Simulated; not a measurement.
# S, a composed functional: a self-consistent calculation at fixed positions

Program: an electronic-structure code (development build), plane waves with its own PAW datasets. The system is an isolated atom, molecule or cluster in a periodic box.

## Input

Lengths are in Å, energies in eV and positions fractional. Keys for the starting density, mixing and convergence are left out.

```yaml
crystal:
  lattice:
    - [11.550578, 0.0, 0.0]
    - [0.0, 10.666637, 0.0]
    - [0.0, 0.0, 11.284206]
  atoms:
    - { symbol: S, position: [0.734994, 0.627119, 0.695165] }
kpoints:
  mp_grid: { grid: [1, 1, 1], shift: [0.0, 0.0, 0.0] }
magnetization:
  spin_polarized: false
scf:
  occupations: { method: fermi_dirac, width: 0.0147 }
  lower_state_search: "off"
hamiltonian:
  pseudopotentials: { kind: paw }
  xc:
    exchange: { pbe: { weight: 1.0, kappa: 0.703, mu: 0.1684 } }
    correlation: pbesol
basis:
  ecutwfc: 420
```

## Result

- Free energy: -889.6786 eV per cell, -889.6786 eV per atom (its zero depends on the PAW datasets)
- Energy extrapolated to zero smearing: -889.6505 eV per cell
- Valence electrons: 6
- k-points at the start of the run: 1
- Spin: not polarised

Electrons near each atom are the smooth valence density's integral over a sphere (radii in Å: S 1.32). The spheres may overlap, only waves up to 11 Å⁻¹ are summed, and the values aren't ionic charges.

| Atom | Electrons |
|---|---|
| S 1 | 4.69 |

Long-wave Fourier components of the smooth valence density, as its integral over the cell times exp(-iG·r), in electrons:

| h k l | d, Å | Re | Im |
|---|---|---|---|
| 1 0 0 | 11.551 | -0.53 | 5.61 |
| 0 0 1 | 11.284 | -1.90 | 5.29 |
| 0 1 0 | 10.667 | -3.89 | 4.00 |
| 1 0 1 | 8.072 | -4.78 | -2.24 |
| 1 0 -1 | 8.072 | 5.12 | -1.31 |
| 1 1 0 | 7.836 | -3.39 | -3.99 |
| 1 -1 0 | 7.836 | 4.08 | -3.29 |
| 0 1 1 | 7.752 | -2.29 | -4.69 |
| 0 1 -1 | 7.752 | 4.76 | 2.17 |
| 1 1 1 | 6.436 | 4.60 | -1.73 |
| 1 1 -1 | 6.436 | -2.45 | 4.26 |
| 1 -1 1 | 6.436 | 1.61 | 4.64 |
| 1 -1 -1 | 6.436 | -4.20 | -2.56 |
| 2 0 0 | 5.775 | -4.60 | -0.88 |

This state isn't known to be the ground state.
